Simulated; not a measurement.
# HfSe4Cu2Zn, a composed functional: a self-consistent calculation at fixed positions

Program: an electronic-structure code (development build), plane waves with its own PAW datasets. The cell is a known structure type with other elements put in, at an estimated volume. It was generated, and needn't be a real material.

## Input

Lengths are in Å, energies in eV and positions fractional. Keys for the starting density, mixing and convergence are left out.

```yaml
crystal:
  lattice:
    - [0.0, 5.64359745, 0.0]
    - [5.64359745, 0.0, 0.0]
    - [2.82179873, 2.82179873, -5.62444826]
  atoms:
    - { symbol: Hf, position: [0.5, 0.5, 0.0] }
    - { symbol: Se, position: [0.6301, 0.6301, 0.2572] }
    - { symbol: Se, position: [0.3699, 0.8873, 0.7428] }
    - { symbol: Se, position: [0.1127, 0.1127, 0.2572] }
    - { symbol: Se, position: [0.8873, 0.3699, 0.7428] }
    - { symbol: Cu, position: [0.75, 0.25, 0.5] }
    - { symbol: Cu, position: [0.25, 0.75, 0.5] }
    - { symbol: Zn, position: [0.0, 0.0, 0.0] }
kpoints:
  mp_grid: { grid: [4, 4, 3], shift: [0.5, 0.5, 0.5] }
magnetization:
  spin_polarized: false
scf:
  occupations: { method: fermi_dirac, width: 0.042 }
  lower_state_search: "off"
hamiltonian:
  pseudopotentials: { kind: paw }
  xc: { exchange: { b88: 0.36, pbe: 0.64 }, correlation: pbesol }
basis:
  ecutwfc: 420
```

## Result

- Free energy: -54266.5263 eV per cell, -6783.3158 eV per atom (its zero depends on the PAW datasets)
- Energy extrapolated to zero smearing: -54266.5263 eV per cell
- Valence electrons: 140
- k-points at the start of the run: 16
- Spin: not polarised

Electrons near each atom are the smooth valence density's integral over a sphere (radii in Å: Hf 1.40, Se 1.40, Cu 1.40, Zn 1.40). The spheres may overlap, only waves up to 11 Å⁻¹ are summed, and the values aren't ionic charges.

| Atom | Electrons |
|---|---|
| Hf 1 | 24.00 |
| Se 2 | 15.24 |
| Se 3 | 15.24 |
| Se 4 | 15.25 |
| Se 5 | 15.24 |
| Cu 6 | 18.55 |
| Cu 7 | 18.55 |
| Zn 8 | 11.40 |

Long-wave Fourier components of the smooth valence density, as its integral over the cell times exp(-iG·r), in electrons:

| h k l | d, Å | Re | Im |
|---|---|---|---|
| 0 0 1 | 5.624 | -4.22 | 0.00 |
| 0 1 0 | 5.044 | -9.57 | 0.00 |
| 0 1 1 | 5.044 | -9.57 | 0.00 |
| 1 0 0 | 5.044 | -9.57 | 0.00 |
| 1 0 1 | 5.044 | -9.57 | 0.00 |
| 1 1 1 | 3.991 | -2.53 | 0.00 |
| 1 -1 0 | 3.991 | -2.53 | 0.00 |
| 1 1 0 | 3.255 | 57.1 | -45.8 |
| 1 1 2 | 3.255 | 57.1 | 45.8 |
| 1 -1 1 | 3.255 | 57.1 | -45.8 |
| 1 -1 -1 | 3.255 | 57.1 | 45.8 |
| 0 1 2 | 3.123 | -11.1 | 0.00 |
| 0 1 -1 | 3.123 | -11.1 | 0.00 |
| 1 0 2 | 3.123 | -11.1 | 0.00 |

This state isn't known to be the ground state.
